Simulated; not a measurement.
# Ca5S5, r2SCAN: a self-consistent calculation at fixed positions

Program: an electronic-structure code (development build), plane waves with its own PAW datasets. The cell is a slab in vacuum. It was generated, and needn't be a real material.

## Input

Lengths are in Å, energies in eV and positions fractional. Keys for the starting density, mixing and convergence are left out.

```yaml
crystal:
  lattice:
    - [3.93759, 0.0, 0.0]
    - [2.055336, 3.545597, 0.0]
    - [0.0, 0.0, 26.285432]
  atoms:
    - { symbol: Ca, position: [0.132841, 0.036463, 0.02923] }
    - { symbol: Ca, position: [0.529197, 0.315183, 0.156739] }
    - { symbol: Ca, position: [0.753301, 0.74606, 0.279397] }
    - { symbol: Ca, position: [0.183111, 0.088481, 0.40654] }
    - { symbol: Ca, position: [0.66732, 0.319529, 0.533851] }
    - { symbol: S, position: [0.790862, 0.793957, 0.101966] }
    - { symbol: S, position: [0.187663, 0.022817, 0.223332] }
    - { symbol: S, position: [0.467703, 0.423458, 0.340214] }
    - { symbol: S, position: [0.86153, 0.673794, 0.463797] }
    - { symbol: S, position: [0.166943, 0.115373, 0.583831] }
kpoints:
  mp_grid: { grid: [5, 5, 1], shift: [0.0, 0.0, 0.0] }
magnetization:
  spin_polarized: false
scf:
  occupations: { method: fermi_dirac, width: 0.0255 }
  lower_state_search: "off"
hamiltonian:
  pseudopotentials: { kind: paw }
  xc: r2scan
basis:
  ecutwfc: 500
```

## Result

- Free energy: -13653.9120 eV per cell, -1365.3912 eV per atom (its zero depends on the PAW datasets)
- Energy extrapolated to zero smearing: -13653.8966 eV per cell
- Valence electrons: 80
- k-points at the start of the run: 13
- Spin: not polarised

Electrons near each atom are the smooth valence density's integral over a sphere (radii in Å: Ca 1.40, S 1.32). The spheres may overlap, only waves up to 11 Å⁻¹ are summed, and the values aren't ionic charges.

| Atom | Electrons |
|---|---|
| Ca 1 | 8.30 |
| Ca 2 | 8.59 |
| Ca 3 | 8.58 |
| Ca 4 | 8.48 |
| Ca 5 | 8.79 |
| S 6 | 5.46 |
| S 7 | 5.47 |
| S 8 | 5.42 |
| S 9 | 5.41 |
| S 10 | 5.31 |

Long-wave Fourier components of the smooth valence density, as its integral over the cell times exp(-iG·r), in electrons:

| h k l | d, Å | Re | Im |
|---|---|---|---|
| 0 0 1 | 26.285 | -13.0 | -35.9 |
| 0 0 2 | 13.143 | 10.3 | -8.63 |
| 0 0 3 | 8.762 | -5.33 | -1.22 |
| 0 0 4 | 6.571 | 3.13 | -9.55 |
| 0 0 5 | 5.257 | 3.34 | 1.59 |
| 0 0 6 | 4.381 | -2.59 | -4.67 |
| 0 0 7 | 3.755 | 12.9 | 0.75 |
| 0 1 0 | 3.546 | 8.34 | -7.96 |
| 0 1 1 | 3.514 | 7.59 | 2.89 |
| 0 1 -1 | 3.514 | 2.66 | 7.27 |
| 1 1 0 | 3.478 | 2.21 | -7.78 |
| 1 1 1 | 3.448 | 1.89 | 7.63 |
| 1 1 -1 | 3.448 | -0.33 | 0.44 |
| 0 1 2 | 3.423 | -1.70 | -9.22 |

This state isn't known to be the ground state.
